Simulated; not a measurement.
# Rh5B4Eu2, r2SCAN: a self-consistent calculation at fixed positions

Program: an electronic-structure code (development build), plane waves with its own PAW datasets. The cell is strained, with displaced atoms. It was generated, and needn't be a real material.

## Input

Lengths are in Å, energies in eV and positions fractional. Keys for the starting density, mixing and convergence are left out.

```yaml
crystal:
  lattice:
    - [-5.50804, 0.013711, -0.035722]
    - [2.790564, 0.006048, 5.621259]
    - [2.741645, 4.924747, 0.029245]
  atoms:
    - { symbol: Rh, position: [0.474649, 0.971357, 0.992046] }
    - { symbol: B, position: [0.482124, 0.26263, 0.679777] }
    - { symbol: B, position: [0.811389, 0.255073, 0.332422] }
    - { symbol: B, position: [0.541098, 0.722262, 0.319469] }
    - { symbol: B, position: [0.204048, 0.730304, 0.685922] }
    - { symbol: Rh, position: [0.272215, 0.511077, 0.51655] }
    - { symbol: Rh, position: [0.753181, 0.490979, 0.485498] }
    - { symbol: Eu, position: [0.148416, 0.289757, 0.990794] }
    - { symbol: Eu, position: [0.866035, 0.721224, 0.97384] }
    - { symbol: Rh, position: [0.007323, 0.985681, 0.506654] }
    - { symbol: Rh, position: [0.483564, 0.990296, 0.469686] }
kpoints:
  mp_grid: { grid: [4, 3, 4], shift: [0.0, 0.0, 0.5] }
magnetization:
  spin_polarized: false
scf:
  occupations: { method: fermi_dirac }
  lower_state_search: standard
hamiltonian:
  pseudopotentials: { kind: paw }
  xc: r2scan
basis:
  ecutwfc: 500
```

## Result

- Free energy: -50255.9816 eV per cell, -4568.7256 eV per atom (its zero depends on the PAW datasets)
- Energy extrapolated to zero smearing: -50255.8692 eV per cell
- Valence electrons: 131
- k-points at the start of the run: 24
- Spin: not polarised

Electrons near each atom are the smooth valence density's integral over a sphere (radii in Å: Rh 1.40, B 1.15, Eu 1.40). The spheres may overlap, only waves up to 11 Å⁻¹ are summed, and the values aren't ionic charges.

| Atom | Electrons |
|---|---|
| Rh 1 | 16.66 |
| B 2 | 2.92 |
| B 3 | 2.97 |
| B 4 | 3.13 |
| B 5 | 3.22 |
| Rh 6 | 16.84 |
| Rh 7 | 16.90 |
| Eu 8 | 14.75 |
| Eu 9 | 14.78 |
| Rh 10 | 16.65 |
| Rh 11 | 16.60 |

Long-wave Fourier components of the smooth valence density, as its integral over the cell times exp(-iG·r), in electrons:

| h k l | d, Å | Re | Im |
|---|---|---|---|
| 0 1 0 | 5.603 | 7.61 | 5.25 |
| 0 0 1 | 4.931 | -19.7 | 1.87 |
| 1 -1 0 | 4.442 | -0.90 | -2.09 |
| 1 -1 -1 | 4.433 | 0.29 | -1.26 |
| 1 0 0 | 4.412 | -1.86 | -4.59 |
| 1 0 -1 | 4.389 | -1.00 | -5.32 |
| 0 1 1 | 3.711 | 6.54 | -1.42 |
| 0 1 -1 | 3.693 | 9.21 | 2.36 |
| 1 -2 -1 | 2.967 | -28.6 | 3.90 |
| 1 -2 0 | 2.965 | -24.4 | -0.93 |
| 1 1 0 | 2.939 | -21.6 | -3.67 |
| 1 1 -1 | 2.928 | -24.1 | -1.17 |
| 0 2 0 | 2.801 | 28.2 | 7.02 |
| 2 -1 -1 | 2.754 | -7.62 | 2.01 |

This state isn't known to be the ground state.
